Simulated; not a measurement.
# Pr2Fe2O2As2, PBE: a self-consistent calculation at fixed positions

Program: an electronic-structure code (development build), plane waves with its own PAW datasets. The cell is strained, with displaced atoms. It was generated, and needn't be a real material.

## Input

Lengths are in Å, energies in eV and positions fractional. Keys for the starting density, mixing and convergence are left out.

```yaml
crystal:
  lattice:
    - [4.132408, -0.029014, 0.018186]
    - [-0.029014, 4.101272, -0.000928]
    - [0.039224, -0.002001, 8.720705]
  atoms:
    - { symbol: Pr, position: [0.260228, 0.235493, 0.132836] }
    - { symbol: Pr, position: [0.765275, 0.747799, 0.871693] }
    - { symbol: Fe, position: [0.730174, 0.256009, 0.50506] }
    - { symbol: Fe, position: [0.241647, 0.734858, 0.518844] }
    - { symbol: O, position: [0.743974, 0.247961, 0.993033] }
    - { symbol: O, position: [0.223448, 0.738223, 0.998497] }
    - { symbol: As, position: [0.231183, 0.235358, 0.653827] }
    - { symbol: As, position: [0.747884, 0.742989, 0.345813] }
kpoints:
  mp_grid: { grid: [4, 5, 2], shift: [0.5, 0.0, 0.5] }
magnetization:
  spin_polarized: false
scf:
  occupations: { method: fermi_dirac }
  lower_state_search: "off"
hamiltonian:
  pseudopotentials: { kind: paw }
  xc: pbe
basis:
  ecutwfc: 420
```

## Result

- Free energy: -33684.5005 eV per cell, -4210.5626 eV per atom (its zero depends on the PAW datasets)
- Energy extrapolated to zero smearing: -33684.0017 eV per cell
- Valence electrons: 100
- k-points at the start of the run: 20
- Spin: not polarised

Electrons near each atom are the smooth valence density's integral over a sphere (radii in Å: Pr 1.40, Fe 1.40, O 0.95, As 1.40). The spheres may overlap, only waves up to 11 Å⁻¹ are summed, and the values aren't ionic charges.

| Atom | Electrons |
|---|---|
| Pr 1 | 10.41 |
| Pr 2 | 10.49 |
| Fe 3 | 15.64 |
| Fe 4 | 15.66 |
| O 5 | 5.69 |
| O 6 | 5.70 |
| As 7 | 14.28 |
| As 8 | 14.12 |

Long-wave Fourier components of the smooth valence density, as its integral over the cell times exp(-iG·r), in electrons:

| h k l | d, Å | Re | Im |
|---|---|---|---|
| 0 0 1 | 8.720 | -19.3 | 2.37 |
| 0 0 2 | 4.360 | 27.3 | -3.43 |
| 1 0 0 | 4.132 | 1.23 | 0.06 |
| 0 1 0 | 4.101 | -0.90 | 0.01 |
| 1 0 1 | 3.747 | 10.1 | 2.32 |
| 1 0 -1 | 3.721 | -8.00 | -1.94 |
| 0 1 -1 | 3.712 | -5.76 | -0.25 |
| 0 1 1 | 3.711 | 8.66 | 0.85 |
| 1 0 2 | 3.013 | -32.9 | 0.12 |
| 0 1 -2 | 2.988 | 25.5 | 1.48 |
| 0 1 2 | 2.987 | -29.5 | -1.66 |
| 1 0 -2 | 2.986 | 31.4 | 0.90 |
| 1 -1 0 | 2.932 | -0.78 | -3.37 |
| 0 0 3 | 2.907 | -2.02 | 6.10 |

This state isn't known to be the ground state.
